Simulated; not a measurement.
# BaSnAg2Se4, r2SCAN: a self-consistent calculation at fixed positions

Program: an electronic-structure code (development build), plane waves with its own PAW datasets. The cell is strained, with displaced atoms. It was generated, and needn't be a real material.

## Input

Lengths are in Å, energies in eV and positions fractional. Keys for the starting density, mixing and convergence are left out.

```yaml
crystal:
  lattice:
    - [-3.557832, 3.7506, 4.179148]
    - [3.568823, -3.683217, 4.127919]
    - [3.532961, 3.65962, -4.118539]
  atoms:
    - { symbol: Ba, position: [0.988372, 0.990991, 0.984245] }
    - { symbol: Sn, position: [0.46875, 0.520401, 0.990709] }
    - { symbol: Ag, position: [0.685744, 0.185787, 0.501094] }
    - { symbol: Ag, position: [0.295625, 0.815464, 0.520819] }
    - { symbol: Se, position: [0.521752, 0.52931, 0.361771] }
    - { symbol: Se, position: [0.131447, 0.125169, 0.585685] }
    - { symbol: Se, position: [0.487272, 0.89186, 0.026602] }
    - { symbol: Se, position: [0.882382, 0.494598, 0.997263] }
kpoints:
  mp_grid: { grid: [3, 4, 4], shift: [0.0, 0.5, 0.5] }
magnetization:
  spin_polarized: false
scf:
  occupations: { method: fermi_dirac, width: 0.1299 }
  lower_state_search: "off"
hamiltonian:
  pseudopotentials: { kind: paw }
  xc: r2scan
basis:
  ecutwfc: 500
```

## Result

- Free energy: -49129.4795 eV per cell, -6141.1849 eV per atom (its zero depends on the PAW datasets)
- Energy extrapolated to zero smearing: -49129.4779 eV per cell
- Valence electrons: 126
- k-points at the start of the run: 24
- Spin: not polarised

Electrons near each atom are the smooth valence density's integral over a sphere (radii in Å: Ba 1.40, Sn 1.40, Ag 1.40, Se 1.40). The spheres may overlap, only waves up to 11 Å⁻¹ are summed, and the values aren't ionic charges.

| Atom | Electrons |
|---|---|
| Ba 1 | 7.30 |
| Sn 2 | 12.52 |
| Ag 3 | 18.06 |
| Ag 4 | 18.01 |
| Se 5 | 15.23 |
| Se 6 | 15.17 |
| Se 7 | 15.30 |
| Se 8 | 15.05 |

Long-wave Fourier components of the smooth valence density, as the integral over the cell of the density times exp(-iG·r), in electrons:

| h k l | d, Å | Re | Im |
|---|---|---|---|
| 1 0 0 | 5.574 | -23.7 | -2.44 |
| 0 1 -1 | 5.485 | -27.2 | 2.62 |
| 0 1 0 | 5.405 | 1.53 | 2.73 |
| 1 0 -1 | 5.391 | -4.33 | -2.57 |
| 1 -1 0 | 5.144 | -9.76 | 0.52 |
| 0 0 1 | 5.110 | -8.23 | -2.03 |
| 1 1 -1 | 4.153 | -35.8 | 1.55 |
| 1 -1 1 | 3.705 | 6.27 | 1.19 |
| 1 -1 -1 | 3.551 | 1.86 | 6.16 |
| 2 0 -1 | 3.246 | 35.5 | 42.8 |
| 1 1 0 | 3.244 | 25.7 | -28.9 |
| 0 2 -1 | 3.217 | 33.5 | 31.2 |
| 1 1 -2 | 3.202 | 24.0 | -30.2 |
| 2 -1 0 | 3.076 | 7.88 | -27.0 |

This state isn't known to be the ground state.
